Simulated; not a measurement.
# Cs, PBE: a self-consistent calculation at fixed positions

Program: an electronic-structure code (development build), plane waves with its own PAW datasets. The system is an isolated atom, molecule or cluster in a periodic box.

## Input

Lengths are in Å, energies in eV and positions fractional. Keys for the starting density, mixing and convergence are left out.

```yaml
crystal:
  lattice:
    - [11.562556, 0.0, 0.0]
    - [0.0, 8.948563, 0.0]
    - [0.0, 0.0, 8.941774]
  atoms:
    - { symbol: Cs, position: [0.863674, 0.977948, 0.468231] }
kpoints:
  mp_grid: { grid: [1, 1, 1], shift: [0.0, 0.0, 0.0] }
magnetization:
  spin_polarized: false
scf:
  occupations: { method: cold, width: 0.056 }
  lower_state_search: "off"
hamiltonian:
  pseudopotentials: { kind: paw }
  xc: pbe
basis:
  ecutwfc: 420
```

## Result

- Free energy: -5670.1762 eV per cell, -5670.1762 eV per atom (its zero depends on the PAW datasets)
- Energy extrapolated to zero smearing: -5670.1700 eV per cell
- Valence electrons: 9
- k-points at the start of the run: 1
- Spin: not polarised

Electrons near each atom are the smooth valence density's integral over a sphere (radii in Å: Cs 1.40). The spheres may overlap, only waves up to 11 Å⁻¹ are summed, and the values aren't ionic charges.

| Atom | Electrons |
|---|---|
| Cs 1 | 6.65 |

Long-wave Fourier components of the smooth valence density, as its integral over the cell times exp(-iG·r), in electrons:

| h k l | d, Å | Re | Im |
|---|---|---|---|
| 1 0 0 | 11.563 | 5.31 | 6.13 |
| 0 1 0 | 8.949 | 7.42 | 1.04 |
| 0 0 1 | 8.942 | -7.35 | -1.49 |
| 1 1 0 | 7.077 | 3.77 | 5.81 |
| 1 -1 0 | 7.077 | 5.22 | 4.56 |
| 1 0 1 | 7.073 | -3.41 | -6.03 |
| 1 0 -1 | 7.073 | -5.48 | -4.23 |
| 0 1 1 | 6.325 | -6.17 | -2.17 |
| 0 1 -1 | 6.325 | -6.53 | 0.40 |
| 2 0 0 | 5.781 | -0.90 | 6.27 |
| 1 1 1 | 5.549 | -2.24 | -5.67 |
| 1 1 -1 | 5.549 | -4.27 | -4.35 |
| 1 -1 1 | 5.549 | -3.70 | -4.84 |
| 1 -1 -1 | 5.549 | -5.29 | -3.02 |

This state isn't known to be the ground state.
